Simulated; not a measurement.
# Sb6Zn7Na2, r2SCAN: a self-consistent calculation at fixed positions

Program: an electronic-structure code (development build), plane waves with its own PAW datasets. The cell is a crystal's, with a point defect. It was generated, and needn't be a real material.

## Input

Lengths are in Å, energies in eV and positions fractional. Keys for the starting density, mixing and convergence are left out.

```yaml
crystal:
  lattice:
    - [4.426996, 0.010815, 0.023204]
    - [2.222859, 3.824072, -0.024834]
    - [0.12249, -0.222095, 22.642548]
  atoms:
    - { symbol: Sb, position: [0.65204, 0.626043, 0.763752] }
    - { symbol: Sb, position: [0.378985, 0.323992, 0.253318] }
    - { symbol: Sb, position: [0.685664, 0.626635, 0.089108] }
    - { symbol: Sb, position: [0.388197, 0.278885, 0.589348] }
    - { symbol: Sb, position: [0.61143, 0.695308, 0.412524] }
    - { symbol: Sb, position: [0.305184, 0.358698, 0.909652] }
    - { symbol: Zn, position: [0.622968, 0.74368, 0.618212] }
    - { symbol: Zn, position: [0.693963, 0.645698, 0.895639] }
    - { symbol: Zn, position: [0.364615, 0.266174, 0.388648] }
    - { symbol: Zn, position: [0.705433, 0.581477, 0.192571] }
    - { symbol: Zn, position: [0.368137, 0.333546, 0.688655] }
    - { symbol: Zn, position: [0.719631, 0.626881, 0.299511] }
    - { symbol: Zn, position: [0.310419, 0.340513, 0.807327] }
    - { symbol: Na, position: [0.927336, 0.064498, 0.003731] }
    - { symbol: Na, position: [0.981031, 0.985911, 0.499005] }
kpoints:
  mp_grid: { grid: [5, 5, 1], shift: [0.5, 0.5, 0.5] }
magnetization:
  spin_polarized: false
scf:
  occupations: { method: fermi_dirac }
  lower_state_search: "off"
hamiltonian:
  pseudopotentials: { kind: paw }
  xc: r2scan
basis:
  ecutwfc: 500
```

## Result

- Free energy: -65249.7900 eV per cell, -4349.9860 eV per atom (its zero depends on the PAW datasets)
- Energy extrapolated to zero smearing: -65249.7417 eV per cell
- Valence electrons: 192
- k-points at the start of the run: 13
- Spin: not polarised

Electrons near each atom are the smooth valence density's integral over a sphere (radii in Å: Sb 1.40, Zn 1.40, Na 1.40). The spheres may overlap, only waves up to 11 Å⁻¹ are summed, and the values aren't ionic charges.

| Atom | Electrons |
|---|---|
| Sb 1 | 13.16 |
| Sb 2 | 13.16 |
| Sb 3 | 13.06 |
| Sb 4 | 13.56 |
| Sb 5 | 13.40 |
| Sb 6 | 13.43 |
| Zn 7 | 11.45 |
| Zn 8 | 11.36 |
| Zn 9 | 11.37 |
| Zn 10 | 11.37 |
| Zn 11 | 11.37 |
| Zn 12 | 11.33 |
| Zn 13 | 11.50 |
| Na 14 | 8.24 |
| Na 15 | 8.23 |

Long-wave Fourier components of the smooth valence density, as its integral over the cell times exp(-iG·r), in electrons:

| h k l | d, Å | Re | Im |
|---|---|---|---|
| 0 0 1 | 22.638 | -7.31 | 7.25 |
| 0 0 2 | 11.319 | -15.3 | 12.5 |
| 0 0 3 | 7.546 | 4.27 | 11.1 |
| 0 0 4 | 5.660 | -14.3 | 1.87 |
| 0 0 5 | 4.528 | 11.3 | -10.1 |
| 1 1 0 | 3.838 | -43.0 | -8.17 |
| 1 0 0 | 3.821 | -54.7 | 16.0 |
| 0 1 0 | 3.818 | -49.6 | -2.59 |
| 1 1 -1 | 3.784 | 22.2 | -5.62 |
| 1 1 1 | 3.784 | -11.8 | -14.5 |
| 1 0 1 | 3.780 | 33.4 | 4.41 |
| 0 1 -1 | 3.777 | -23.7 | 3.05 |
| 0 0 6 | 3.773 | -40.4 | 2.37 |
| 1 0 -1 | 3.756 | -5.31 | 16.3 |

This state isn't known to be the ground state.
